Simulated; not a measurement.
# P2Ni6, PBE: a self-consistent calculation at fixed positions

Program: an electronic-structure code (development build), plane waves with its own PAW datasets. The cell is a crystal's, with a point defect. It was generated, and needn't be a real material.

## Input

Lengths are in Å, energies in eV and positions fractional. Keys for the starting density, mixing and convergence are left out.

```yaml
crystal:
  lattice:
    - [2.148089, 3.753061, 0.0147]
    - [-2.198821, 3.782351, 0.013238]
    - [0.001396, 0.015407, 4.077059]
  atoms:
    - { symbol: P, position: [0.353824, 0.331028, 0.230118] }
    - { symbol: Ni, position: [0.655275, 0.674389, 0.744373], spin: 2.0 }
    - { symbol: Ni, position: [0.845498, 0.828163, 0.231028], spin: 2.0 }
    - { symbol: Ni, position: [0.173864, 0.660883, 0.743945], spin: 2.0 }
    - { symbol: Ni, position: [0.308764, 0.868467, 0.260299], spin: 2.0 }
    - { symbol: Ni, position: [0.134308, 0.177259, 0.744633], spin: 2.0 }
    - { symbol: Ni, position: [0.815058, 0.324345, 0.252375], spin: 2.0 }
    - { symbol: P, position: [0.695506, 0.135893, 0.745132] }
kpoints:
  mp_grid: { grid: [5, 5, 5], shift: [0.5, 0.5, 0.5] }
magnetization:
  spin_polarized: true
scf:
  occupations: { method: fermi_dirac }
hamiltonian:
  pseudopotentials: { kind: paw }
  xc: pbe
total_charge: -1
basis:
  ecutwfc: 420
```

## Result

- Free energy: -36519.7028 eV per cell, -4564.9629 eV per atom (its zero depends on the PAW datasets)
- Energy extrapolated to zero smearing: -36519.6332 eV per cell
- Valence electrons: 119
- k-points at the start of the run: 63
- Spin: collinear, with every site's spin moment under 0.01 μB

Electrons near each atom are the smooth valence density's integral over a sphere (radii in Å: P 1.39, Ni 1.38). The spheres may overlap, only waves up to 11 Å⁻¹ are summed, and the values aren't ionic charges.

| Atom | Electrons |
|---|---|
| P 1 | 6.43 |
| Ni 2 | 19.42 |
| Ni 3 | 19.55 |
| Ni 4 | 19.52 |
| Ni 5 | 19.47 |
| Ni 6 | 19.52 |
| Ni 7 | 19.65 |
| P 8 | 6.57 |

Long-wave Fourier components of the smooth valence density, as its integral over the cell times exp(-iG·r), in electrons:

| h k l | d, Å | Re | Im |
|---|---|---|---|
| 0 0 1 | 4.077 | -0.77 | 0.14 |
| 0 1 0 | 3.787 | 2.75 | 19.3 |
| 1 1 0 | 3.767 | 4.31 | -21.2 |
| 1 0 0 | 3.743 | 15.0 | 0.46 |
| 0 1 1 | 2.779 | -1.38 | -14.3 |
| 1 1 1 | 2.777 | 0.98 | -8.65 |
| 0 1 -1 | 2.771 | 2.20 | 15.0 |
| 1 0 1 | 2.763 | 19.3 | 2.11 |
| 1 1 -1 | 2.757 | -3.33 | 14.3 |
| 1 0 -1 | 2.751 | -17.8 | 2.09 |
| 1 2 0 | 2.188 | -21.4 | -7.01 |
| 1 -1 0 | 2.173 | 0.32 | -0.59 |
| 2 1 0 | 2.162 | 0.23 | 0.23 |
| 0 0 2 | 2.038 | -64.4 | -3.24 |

This state isn't known to be the ground state.
